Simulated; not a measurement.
# Si2Sn4, PBE: a self-consistent calculation at fixed positions

Program: an electronic-structure code (development build), plane waves with its own PAW datasets. The cell is a known structure type with other elements put in, at an estimated volume. It was generated, and needn't be a real material.

## Input

Lengths are in Å, energies in eV and positions fractional. Keys for the starting density, mixing and convergence are left out.

```yaml
crystal:
  lattice:
    - [2.703032, 4.681787, 0.0]
    - [-2.703032, 4.681787, 0.0]
    - [0.0, 0.0, 7.039566]
  atoms:
    - { symbol: Si, position: [0.3333, 0.3334, 0.276] }
    - { symbol: Si, position: [0.6666, 0.6667, 0.776] }
    - { symbol: Sn, position: [0.0, 0.0, 0.028] }
    - { symbol: Sn, position: [0.0, 0.0, 0.528] }
    - { symbol: Sn, position: [0.3333, 0.3334, 0.796] }
    - { symbol: Sn, position: [0.6666, 0.6667, 0.296] }
kpoints:
  mp_grid: { grid: [4, 4, 3], shift: [0.0, 0.0, 0.0] }
magnetization:
  spin_polarized: false
scf:
  occupations: { method: fermi_dirac }
  lower_state_search: "off"
hamiltonian:
  pseudopotentials: { kind: paw }
  xc: pbe
basis:
  ecutwfc: 420
```

## Result

- Free energy: -25365.3063 eV per cell, -4227.5511 eV per atom (its zero depends on the PAW datasets)
- Energy extrapolated to zero smearing: -25365.2151 eV per cell
- Valence electrons: 64
- k-points at the start of the run: 17
- Spin: not polarised

Electrons near each atom are the smooth valence density's integral over a sphere (radii in Å: Si 1.40, Sn 1.40). The spheres may overlap, only waves up to 11 Å⁻¹ are summed, and the values aren't ionic charges.

| Atom | Electrons |
|---|---|
| Si 1 | 2.75 |
| Si 2 | 2.75 |
| Sn 3 | 11.97 |
| Sn 4 | 11.97 |
| Sn 5 | 12.02 |
| Sn 6 | 12.02 |

Long-wave Fourier components of the smooth valence density, as its integral over the cell times exp(-iG·r), in electrons:

| h k l | d, Å | Re | Im |
|---|---|---|---|
| 0 1 0 | 4.682 | 8.41 | 0.00 |
| 1 0 0 | 4.682 | 8.41 | 0.00 |
| 1 1 0 | 4.682 | 8.42 | 0.00 |
| 0 1 1 | 3.898 | 13.2 | -4.35 |
| 0 1 -1 | 3.898 | -13.2 | -4.34 |
| 1 0 1 | 3.898 | 13.2 | -4.34 |
| 1 0 -1 | 3.898 | -13.2 | -4.35 |
| 1 1 1 | 3.898 | -13.2 | 4.34 |
| 1 1 -1 | 3.898 | 13.2 | 4.34 |
| 0 0 2 | 3.520 | -0.99 | 4.66 |
| 0 1 2 | 2.813 | 21.4 | -9.67 |
| 0 1 -2 | 2.813 | 21.4 | 9.67 |
| 1 0 2 | 2.813 | 21.4 | -9.67 |
| 1 0 -2 | 2.813 | 21.4 | 9.67 |

This state isn't known to be the ground state.
